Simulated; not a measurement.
# Rb2Dy2F2Se6, PBE: a self-consistent calculation at fixed positions

Program: an electronic-structure code (development build), plane waves with its own PAW datasets. The cell is a known structure type with other elements put in, then strained and with its atoms displaced. It was generated, and needn't be a real material.

## Input

Lengths are in Å, energies in eV and positions fractional. Keys for the starting density, mixing and convergence are left out.

```yaml
crystal:
  lattice:
    - [4.041524, 0.019474, 0.004252]
    - [1.986225, -7.187204, 0.004654]
    - [-0.010933, 0.003664, -10.411645]
  atoms:
    - { symbol: Rb, position: [0.733708, 0.516602, 0.745886] }
    - { symbol: Rb, position: [0.240802, 0.485733, 0.253748] }
    - { symbol: Dy, position: [0.995637, 0.005871, 0.998865] }
    - { symbol: Dy, position: [0.997781, 0.990848, 0.504308] }
    - { symbol: F, position: [0.446656, 0.085065, 0.75151] }
    - { symbol: F, position: [0.527782, 0.916793, 0.250354] }
    - { symbol: Se, position: [0.06298, 0.870974, 0.750404] }
    - { symbol: Se, position: [0.934148, 0.140387, 0.250682] }
    - { symbol: Se, position: [0.371143, 0.252836, 0.962233] }
    - { symbol: Se, position: [0.633881, 0.743837, 0.457393] }
    - { symbol: Se, position: [0.627068, 0.746829, 0.039645] }
    - { symbol: Se, position: [0.373396, 0.263548, 0.542867] }
kpoints:
  mp_grid: { grid: [5, 3, 2], shift: [0.5, 0.5, 0.0] }
magnetization:
  spin_polarized: false
scf:
  occupations: { method: fermi_dirac }
  lower_state_search: "off"
hamiltonian:
  pseudopotentials: { kind: paw }
  xc: pbe
basis:
  ecutwfc: 420
```

## Result

- Free energy: -62175.1800 eV per cell, -5181.2650 eV per atom (its zero depends on the PAW datasets)
- Energy extrapolated to zero smearing: -62174.4290 eV per cell
- Valence electrons: 168
- k-points at the start of the run: 16
- Spin: not polarised

Electrons near each atom are the smooth valence density's integral over a sphere (radii in Å: Rb 1.40, Dy 1.40, F 0.96, Se 1.40). The spheres may overlap, only waves up to 11 Å⁻¹ are summed, and the values aren't ionic charges.

| Atom | Electrons |
|---|---|
| Rb 1 | 7.49 |
| Rb 2 | 7.50 |
| Dy 3 | 17.98 |
| Dy 4 | 17.94 |
| F 5 | 6.56 |
| F 6 | 6.55 |
| Se 7 | 14.90 |
| Se 8 | 14.86 |
| Se 9 | 14.95 |
| Se 10 | 14.94 |
| Se 11 | 14.90 |
| Se 12 | 14.88 |

Long-wave Fourier components of the smooth valence density, as its integral over the cell times exp(-iG·r), in electrons:

| h k l | d, Å | Re | Im |
|---|---|---|---|
| 0 0 1 | 10.412 | -0.19 | 0.49 |
| 0 1 0 | 7.197 | 49.8 | -0.25 |
| 0 1 -1 | 5.922 | 3.29 | -2.84 |
| 0 1 1 | 5.918 | -0.11 | -0.52 |
| 0 0 2 | 5.206 | 27.8 | -0.70 |
| 0 1 -2 | 4.219 | 13.5 | 0.83 |
| 0 1 2 | 4.216 | 11.6 | 0.79 |
| 1 0 0 | 3.901 | 6.11 | 0.17 |
| 1 1 0 | 3.881 | 4.75 | 0.08 |
| 1 0 -1 | 3.655 | -11.6 | -0.36 |
| 1 0 1 | 3.651 | 10.8 | -0.40 |
| 1 1 -1 | 3.639 | 11.6 | -3.48 |
| 1 1 1 | 3.634 | -12.8 | -0.34 |
| 0 2 0 | 3.598 | -7.14 | 1.66 |

This state isn't known to be the ground state.
